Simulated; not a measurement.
# Sn4YRb, a composed functional: a self-consistent calculation at fixed positions

Program: an electronic-structure code (development build), plane waves with its own PAW datasets. The cell is a known structure type with other elements put in, at an estimated volume. It was generated, and needn't be a real material.

## Input

Lengths are in Å, energies in eV and positions fractional. Keys for the starting density, mixing and convergence are left out.

```yaml
crystal:
  lattice:
    - [5.038139, 0.0, 0.0]
    - [-2.51907, 4.363158, 0.0]
    - [0.0, 0.0, 8.019847]
  atoms:
    - { symbol: Sn, position: [0.6667, 0.3333, 0.22249] }
    - { symbol: Sn, position: [0.6666, 0.3333, 0.77751] }
    - { symbol: Sn, position: [0.3333, 0.6667, 0.30839] }
    - { symbol: Sn, position: [0.3334, 0.6667, 0.69161] }
    - { symbol: "Y", position: [0.0, 0.0, 0.0] }
    - { symbol: Rb, position: [0.0, 0.0, 0.5] }
kpoints:
  mp_grid: { grid: [4, 4, 3], shift: [0.0, 0.0, 0.0] }
magnetization:
  spin_polarized: false
scf:
  occupations: { method: cold, width: 0.0121 }
  lower_state_search: "off"
hamiltonian:
  pseudopotentials: { kind: paw }
  xc: { exchange: r2scan, correlation: pbe }
basis:
  ecutwfc: 500
```

## Result

- Free energy: -31289.8246 eV per cell, -5214.9708 eV per atom (its zero depends on the PAW datasets)
- Energy extrapolated to zero smearing: -31289.8243 eV per cell
- Valence electrons: 76
- k-points at the start of the run: 17
- Spin: not polarised

Electrons near each atom are the smooth valence density's integral over a sphere (radii in Å: Sn 1.40, Y 1.40, Rb 1.40). The spheres may overlap, only waves up to 11 Å⁻¹ are summed, and the values aren't ionic charges.

| Atom | Electrons |
|---|---|
| Sn 1 | 12.24 |
| Sn 2 | 12.24 |
| Sn 3 | 12.23 |
| Sn 4 | 12.23 |
| Y 5 | 8.68 |
| Rb 6 | 7.60 |

Long-wave Fourier components of the smooth valence density, as its integral over the cell times exp(-iG·r), in electrons:

| h k l | d, Å | Re | Im |
|---|---|---|---|
| 0 0 1 | 8.020 | -3.06 | 0.00 |
| 0 1 0 | 4.363 | -7.88 | -0.10 |
| 1 0 0 | 4.363 | -7.89 | 0.10 |
| 1 -1 0 | 4.363 | -7.89 | -0.10 |
| 0 0 2 | 4.010 | -21.5 | 0.00 |
| 0 1 1 | 3.833 | 2.99 | -8.99 |
| 0 1 -1 | 3.833 | 2.99 | -8.99 |
| 1 0 1 | 3.833 | 2.99 | 8.97 |
| 1 0 -1 | 3.833 | 2.99 | 8.99 |
| 1 -1 1 | 3.833 | 2.99 | -8.97 |
| 1 -1 -1 | 3.833 | 2.99 | -8.99 |
| 0 1 2 | 2.952 | 22.6 | 2.75 |
| 0 1 -2 | 2.952 | 22.6 | 2.75 |
| 1 0 2 | 2.952 | 22.6 | -2.75 |

This state isn't known to be the ground state.
